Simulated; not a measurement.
# O4Na2Mn2, r2SCAN +U: a self-consistent calculation at fixed positions

Program: an electronic-structure code (development build), plane waves with its own PAW datasets. The cell is strained, with displaced atoms. It was generated, and needn't be a real material.

## Input

Lengths are in Å, energies in eV and positions fractional. Keys for the starting density, mixing and convergence are left out.

```yaml
crystal:
  lattice:
    - [2.916632, -0.003144, -0.01562]
    - [-0.006971, 6.133705, 0.044086]
    - [-0.026143, 0.033284, 4.785134]
  atoms:
    - { symbol: O, position: [0.228519, 0.169031, 0.73244] }
    - { symbol: O, position: [0.761261, 0.824375, 0.257367] }
    - { symbol: Na, position: [0.234439, 0.127183, 0.251072] }
    - { symbol: Na, position: [0.731894, 0.874001, 0.75089] }
    - { symbol: O, position: [0.22896, 0.573199, 0.767585] }
    - { symbol: O, position: [0.755396, 0.414414, 0.259158] }
    - { symbol: Mn, position: [0.241134, 0.628787, 0.235565], spin: 4.5 }
    - { symbol: Mn, position: [0.744949, 0.362344, 0.764325], spin: -4.5 }
kpoints:
  mp_grid: { grid: [6, 3, 4], shift: [0.0, 0.0, 0.0] }
magnetization:
  spin_polarized: true
scf:
  occupations: { method: cold, width: 0.0166 }
hamiltonian:
  pseudopotentials: { kind: paw }
  xc: r2scan
  hubbard:
    projectors: all-electron-ortho-atomic
    sites: [{ species: Mn, l: d, u_eff: 1.15 }]
basis:
  ecutwfc: 500
```

## Result

- Free energy: -13064.3302 eV per cell, -1633.0413 eV per atom (its zero depends on the PAW datasets)
- Energy extrapolated to zero smearing: -13064.3302 eV per cell
- Valence electrons: 72
- k-points at the start of the run: 38
- Spin: collinear
- Total spin moment of the cell: about 0.0 μB

Electrons near each atom are the smooth valence density's integral over a sphere (radii in Å: O 0.95, Na 1.40, Mn 1.40). The spheres may overlap, only waves up to 11 Å⁻¹ are summed, and the values aren't ionic charges. The spin moments are the program's own, from other spheres that don't overlap.

| Atom | Electrons | Spin moment, μB |
|---|---|---|
| O 1 | 5.79 | -0.03 |
| O 2 | 5.78 | 0.03 |
| Na 3 | 8.58 | 0.00 |
| Na 4 | 8.54 | 0.00 |
| O 5 | 5.75 | 0.09 |
| O 6 | 5.75 | -0.10 |
| Mn 7 | 15.05 | 3.22 |
| Mn 8 | 15.09 | -3.22 |

Long-wave Fourier components of the smooth valence density, as the integral over the cell of the density times exp(-iG·r), in electrons:

| h k l | d, Å | Re | Im |
|---|---|---|---|
| 0 1 0 | 6.133 | -11.1 | -0.82 |
| 0 0 1 | 4.785 | 1.66 | -0.06 |
| 0 1 1 | 3.799 | 8.72 | 1.24 |
| 0 1 -1 | 3.747 | -12.7 | 0.20 |
| 0 2 0 | 3.067 | -2.62 | 0.06 |
| 1 0 0 | 2.917 | 1.83 | 0.07 |
| 1 -1 0 | 2.636 | -2.09 | 0.79 |
| 1 1 0 | 2.632 | 1.22 | -0.01 |
| 0 2 1 | 2.599 | -17.1 | -0.39 |
| 0 2 -1 | 2.565 | 17.7 | -0.14 |
| 1 0 -1 | 2.502 | 14.6 | 1.12 |
| 1 0 1 | 2.478 | -14.6 | -1.79 |
| 0 0 2 | 2.392 | -44.1 | 0.92 |
| 1 -1 -1 | 2.324 | -1.53 | 1.40 |

This state isn't known to be the ground state.
